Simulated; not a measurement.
# Hg2Pr2Cs2Se6, r2SCAN: a self-consistent calculation at fixed positions

Program: an electronic-structure code (development build), plane waves with its own PAW datasets. The cell is strained, with displaced atoms. It was generated, and needn't be a real material.

## Input

Lengths are in Å, energies in eV and positions fractional. Keys for the starting density, mixing and convergence are left out.

```yaml
crystal:
  lattice:
    - [4.519072, 0.008189, -0.014912]
    - [2.244681, -7.682082, 0.005972]
    - [0.038647, 0.019184, -11.427631]
  atoms:
    - { symbol: Hg, position: [0.450728, 0.127511, 0.724452] }
    - { symbol: Hg, position: [0.588145, 0.841946, 0.234932] }
    - { symbol: Pr, position: [0.95887, 0.041466, 0.999454] }
    - { symbol: Pr, position: [0.08503, 0.989132, 0.490814] }
    - { symbol: Cs, position: [0.756609, 0.523748, 0.732894] }
    - { symbol: Cs, position: [0.298545, 0.463212, 0.259034] }
    - { symbol: Se, position: [0.352781, 0.221016, 0.934472] }
    - { symbol: Se, position: [0.611992, 0.732101, 0.464695] }
    - { symbol: Se, position: [0.599136, 0.750728, 0.058099] }
    - { symbol: Se, position: [0.400824, 0.225432, 0.517581] }
    - { symbol: Se, position: [0.082018, 0.857881, 0.758793] }
    - { symbol: Se, position: [0.027155, 0.107635, 0.233109] }
kpoints:
  mp_grid: { grid: [4, 3, 2], shift: [0.0, 0.5, 0.0] }
magnetization:
  spin_polarized: false
scf:
  occupations: { method: fermi_dirac }
  lower_state_search: standard
hamiltonian:
  pseudopotentials: { kind: paw }
  xc: r2scan
basis:
  ecutwfc: 500
```

## Result

- Free energy: -85805.3373 eV per cell, -7150.4448 eV per atom (its zero depends on the PAW datasets)
- Energy extrapolated to zero smearing: -85804.9875 eV per cell
- Valence electrons: 180
- k-points at the start of the run: 14
- Spin: not polarised

Electrons near each atom are the smooth valence density's integral over a sphere (radii in Å: Hg 1.40, Pr 1.40, Cs 1.40, Se 1.40). The spheres may overlap, only waves up to 11 Å⁻¹ are summed, and the values aren't ionic charges.

| Atom | Electrons |
|---|---|
| Hg 1 | 18.64 |
| Hg 2 | 18.85 |
| Pr 3 | 10.42 |
| Pr 4 | 10.42 |
| Cs 5 | 6.68 |
| Cs 6 | 6.70 |
| Se 7 | 15.23 |
| Se 8 | 15.07 |
| Se 9 | 15.42 |
| Se 10 | 15.17 |
| Se 11 | 14.97 |
| Se 12 | 15.10 |

Long-wave Fourier components of the smooth valence density, as the integral over the cell of the density times exp(-iG·r), in electrons:

| h k l | d, Å | Re | Im |
|---|---|---|---|
| 0 0 1 | 11.427 | -1.92 | -1.82 |
| 0 1 0 | 7.686 | 54.7 | 2.27 |
| 0 1 -1 | 6.388 | -16.8 | -1.01 |
| 0 1 1 | 6.368 | 23.4 | 1.80 |
| 0 0 2 | 5.714 | -7.20 | -5.62 |
| 0 1 -2 | 4.593 | -14.6 | -1.22 |
| 0 1 2 | 4.578 | -2.12 | -9.68 |
| 1 0 0 | 4.340 | -29.4 | -9.23 |
| 1 1 0 | 4.331 | -28.1 | -14.3 |
| 1 0 1 | 4.067 | 23.8 | 3.60 |
| 1 1 1 | 4.057 | -26.4 | -0.91 |
| 1 0 -1 | 4.047 | -9.58 | 3.51 |
| 1 1 -1 | 4.043 | 29.8 | -2.84 |
| 0 2 0 | 3.843 | -32.7 | -14.3 |

This state isn't known to be the ground state. Spin polarisation was switched off, and a magnetic state may lie much lower.
